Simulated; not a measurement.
# S6Ba2Ag2Er2, PBE: a self-consistent calculation at fixed positions

Program: an electronic-structure code (development build), plane waves with its own PAW datasets. The cell is strained, with displaced atoms. It was generated, and needn't be a real material.

## Input

Lengths are in Å, energies in eV and positions fractional. Keys for the starting density, mixing and convergence are left out.

```yaml
crystal:
  lattice:
    - [-0.000165, 4.041199, 0.000664]
    - [8.733341, -2.020957, -0.000135]
    - [1.96139, -0.00145, -8.345544]
  atoms:
    - { symbol: S, position: [0.502668, 0.009405, 0.501547] }
    - { symbol: S, position: [0.679701, 0.350893, 0.697552] }
    - { symbol: S, position: [0.319045, 0.634117, 0.303996] }
    - { symbol: S, position: [0.030144, 0.012, 0.004579] }
    - { symbol: S, position: [0.316227, 0.63786, 0.87359] }
    - { symbol: S, position: [0.697648, 0.333704, 0.142877] }
    - { symbol: Ba, position: [0.116569, 0.258186, 0.429267] }
    - { symbol: Ba, position: [0.851252, 0.718702, 0.580326] }
    - { symbol: Ag, position: [0.475518, 0.02325, 0.781982] }
    - { symbol: Ag, position: [0.47553, 0.965744, 0.203066] }
    - { symbol: Er, position: [0.193286, 0.349532, 0.911733] }
    - { symbol: Er, position: [0.838658, 0.671351, 0.076901] }
kpoints:
  mp_grid: { grid: [5, 2, 2], shift: [0.0, 0.0, 0.0] }
magnetization:
  spin_polarized: false
scf:
  occupations: { method: fermi_dirac }
  lower_state_search: "off"
hamiltonian:
  pseudopotentials: { kind: paw }
  xc: pbe
basis:
  ecutwfc: 420
```

## Result

- Free energy: -56682.3315 eV per cell, -4723.5276 eV per atom (its zero depends on the PAW datasets)
- Energy extrapolated to zero smearing: -56681.7192 eV per cell
- Valence electrons: 138
- k-points at the start of the run: 12
- Spin: not polarised

Electrons near each atom are the smooth valence density's integral over a sphere (radii in Å: S 1.32, Ba 1.40, Ag 1.40, Er 1.40). The spheres may overlap, only waves up to 11 Å⁻¹ are summed, and the values aren't ionic charges.

| Atom | Electrons |
|---|---|
| S 1 | 5.41 |
| S 2 | 5.35 |
| S 3 | 5.31 |
| S 4 | 5.30 |
| S 5 | 5.48 |
| S 6 | 5.33 |
| Ba 7 | 7.41 |
| Ba 8 | 7.36 |
| Ag 9 | 17.97 |
| Ag 10 | 17.94 |
| Er 11 | 20.02 |
| Er 12 | 19.93 |

Long-wave Fourier components of the smooth valence density, as the integral over the cell of the density times exp(-iG·r), in electrons:

| h k l | d, Å | Re | Im |
|---|---|---|---|
| 0 1 0 | 8.502 | 9.08 | 0.80 |
| 0 0 1 | 8.346 | 32.9 | 1.63 |
| 0 1 1 | 6.782 | 6.79 | 0.86 |
| 0 1 -1 | 5.373 | -26.0 | 4.15 |
| 0 2 0 | 4.251 | 6.63 | 0.70 |
| 0 2 1 | 4.196 | -3.56 | 5.69 |
| 0 0 2 | 4.173 | -2.03 | -1.76 |
| 0 1 2 | 4.139 | 2.50 | -3.64 |
| 1 -1 0 | 3.932 | -12.2 | -3.76 |
| 1 0 0 | 3.932 | -13.8 | -5.90 |
| 1 -1 -1 | 3.632 | 11.8 | -3.42 |
| 1 0 1 | 3.631 | 16.3 | -4.90 |
| 1 0 -1 | 3.487 | -3.98 | -1.30 |
| 1 -1 1 | 3.486 | 3.99 | 0.25 |

This state isn't known to be the ground state. Spin polarisation was switched off, and a magnetic state may lie much lower.
